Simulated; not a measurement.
# CdTiO3, PBE with spin-orbit coupling: a self-consistent calculation at fixed positions

Program: an electronic-structure code (development build), plane waves with its own PAW datasets. The cell is strained, with displaced atoms. It was generated, and needn't be a real material.

## Input

Lengths are in Å, energies in eV and positions fractional. Keys for the starting density, mixing and convergence are left out.

```yaml
crystal:
  lattice:
    - [3.725587, -0.028703, 0.02216]
    - [-0.028703, 3.587767, 0.088418]
    - [0.02216, 0.088418, 3.574503]
  atoms:
    - { symbol: Cd, position: [0.000685, 0.01703, 0.006254] }
    - { symbol: Ti, position: [0.515297, 0.492517, 0.516892], spin: 1, spin_axis: [0.0062, 0.02473, 0.99968] }
    - { symbol: O, position: [0.994243, 0.004561, 0.5009] }
    - { symbol: O, position: [0.496488, 0.995407, 0.998674] }
    - { symbol: O, position: [0.013929, 0.49841, 0.020119] }
kpoints:
  mp_grid: { grid: [5, 5, 5], shift: [0.5, 0.5, 0.0] }
magnetization:
  noncollinear: true
  spin_orbit: true
scf:
  occupations: { method: fermi_dirac }
hamiltonian:
  pseudopotentials: { kind: paw_fr }
  xc: pbe
basis:
  ecutwfc: 420
```

## Result

- Free energy: -12448.8489 eV per cell, -2489.7698 eV per atom (its zero depends on the PAW datasets)
- Energy extrapolated to zero smearing: -12448.7784 eV per cell
- Valence electrons: 50
- k-points at the start of the run: 125
- Spin: spinor wavefunctions
- Total spin moment of the cell: about (0.0, 0.0, 1.4) μB

Electrons near each atom are the smooth valence density's integral over a sphere (radii in Å: Cd 1.40, Ti 1.40, O 0.95). The spheres may overlap, only waves up to 11 Å⁻¹ are summed, and the values aren't ionic charges. The spin moments are the program's own, under a smooth weight round each atom that overlaps its neighbours', so an atom can show some of a neighbour's spin and they needn't add up to the total.

| Atom | Electrons | Spin moment (x, y, z), μB |
|---|---|---|
| Cd 1 | 21.76 | 0.00, 0.00, -0.01 |
| Ti 2 | 10.48 | 0.01, 0.03, 1.21 |
| O 3 | 5.97 | 0.00, 0.00, 0.01 |
| O 4 | 5.85 | 0.00, 0.00, 0.02 |
| O 5 | 5.95 | 0.00, 0.00, 0.01 |

Long-wave Fourier components of the smooth valence density, as the integral over the cell of the density times exp(-iG·r), in electrons:

| h k l | d, Å | Re | Im |
|---|---|---|---|
| 1 0 0 | 3.725 | 11.8 | 0.38 |
| 0 1 0 | 3.584 | 11.5 | -2.01 |
| 0 0 1 | 3.571 | 11.5 | -0.26 |
| 1 -1 0 | 2.604 | 14.3 | 0.99 |
| 0 1 1 | 2.595 | 14.2 | -1.35 |
| 1 0 1 | 2.594 | 14.1 | -2.93 |
| 1 1 0 | 2.562 | 14.2 | -1.48 |
| 1 0 -1 | 2.562 | 14.2 | 0.41 |
| 0 1 -1 | 2.469 | 13.7 | -0.20 |
| 1 -1 -1 | 2.132 | -5.33 | 1.32 |
| 1 1 1 | 2.127 | -5.21 | -0.20 |
| 1 -1 1 | 2.077 | -4.85 | 2.40 |
| 1 1 -1 | 2.039 | -4.95 | -1.29 |
| 2 0 0 | 1.863 | 21.0 | -1.08 |

This state isn't known to be the ground state.
